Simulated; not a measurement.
# VO2Li, a composed functional: a self-consistent calculation at fixed positions

Program: an electronic-structure code (development build), plane waves with its own PAW datasets. The cell matches entry 1529719 of the Crystallography Open Database, at 1.003 times its volume per atom.

## Input

Lengths are in Å, energies in eV and positions fractional. Keys for the starting density, mixing and convergence are left out.

```yaml
crystal:
  lattice:
    - [1.41986636, 0.81976227, 4.92869227]
    - [-1.41986636, 0.81976227, 4.92869227]
    - [0.0, -1.63952454, 4.92869227]
  atoms:
    - { symbol: V, position: [0.5, 0.5, 0.5] }
    - { symbol: O, position: [0.2418, 0.2418, 0.2418] }
    - { symbol: O, position: [0.7582, 0.7582, 0.7582] }
    - { symbol: Li, position: [0.0, 0.0, 0.0] }
kpoints:
  mp_grid: { grid: [7, 7, 7], shift: [0.5, 0.5, 0.5] }
magnetization:
  spin_polarized: false
scf:
  occupations: { method: cold, width: 0.2517 }
  lower_state_search: "off"
hamiltonian:
  pseudopotentials: { kind: paw }
  xc: { exchange: { slater: 0.28, rpbe: 0.72 }, correlation: vwn5 }
basis:
  ecutwfc: 420
```

## Result

- Free energy: -4270.7432 eV per cell, -1067.6858 eV per atom (its zero depends on the PAW datasets)
- Energy extrapolated to zero smearing: -4270.7452 eV per cell
- Valence electrons: 28
- k-points at the start of the run: 44
- Spin: not polarised

Electrons near each atom are the smooth valence density's integral over a sphere (radii in Å: V 1.40, O 0.95, Li 1.40). The spheres may overlap, only waves up to 11 Å⁻¹ are summed, and the values aren't ionic charges.

| Atom | Electrons |
|---|---|
| V 1 | 13.28 |
| O 2 | 5.82 |
| O 3 | 5.82 |
| Li 4 | 3.31 |

Long-wave Fourier components of the smooth valence density, as its integral over the cell times exp(-iG·r), in electrons:

| h k l | d, Å | Re | Im |
|---|---|---|---|
| 1 1 1 | 4.929 | -9.98 | 0.00 |
| 2 2 2 | 2.464 | 1.36 | 0.00 |
| 0 0 1 | 2.426 | -4.97 | 0.00 |
| 0 1 0 | 2.426 | -4.97 | 0.00 |
| 1 0 0 | 2.426 | -4.97 | 0.00 |
| 1 1 0 | 2.334 | 1.08 | 0.00 |
| 0 1 1 | 2.334 | 1.08 | 0.00 |
| 1 0 1 | 2.334 | 1.08 | 0.00 |
| 1 1 2 | 2.047 | 13.6 | 0.00 |
| 1 2 1 | 2.047 | 13.6 | 0.00 |
| 2 1 1 | 2.047 | 13.6 | 0.00 |
| 2 2 1 | 1.891 | -2.50 | 0.00 |
| 1 2 2 | 1.891 | -2.50 | 0.00 |
| 2 1 2 | 1.891 | -2.50 | 0.00 |

This state isn't known to be the ground state.
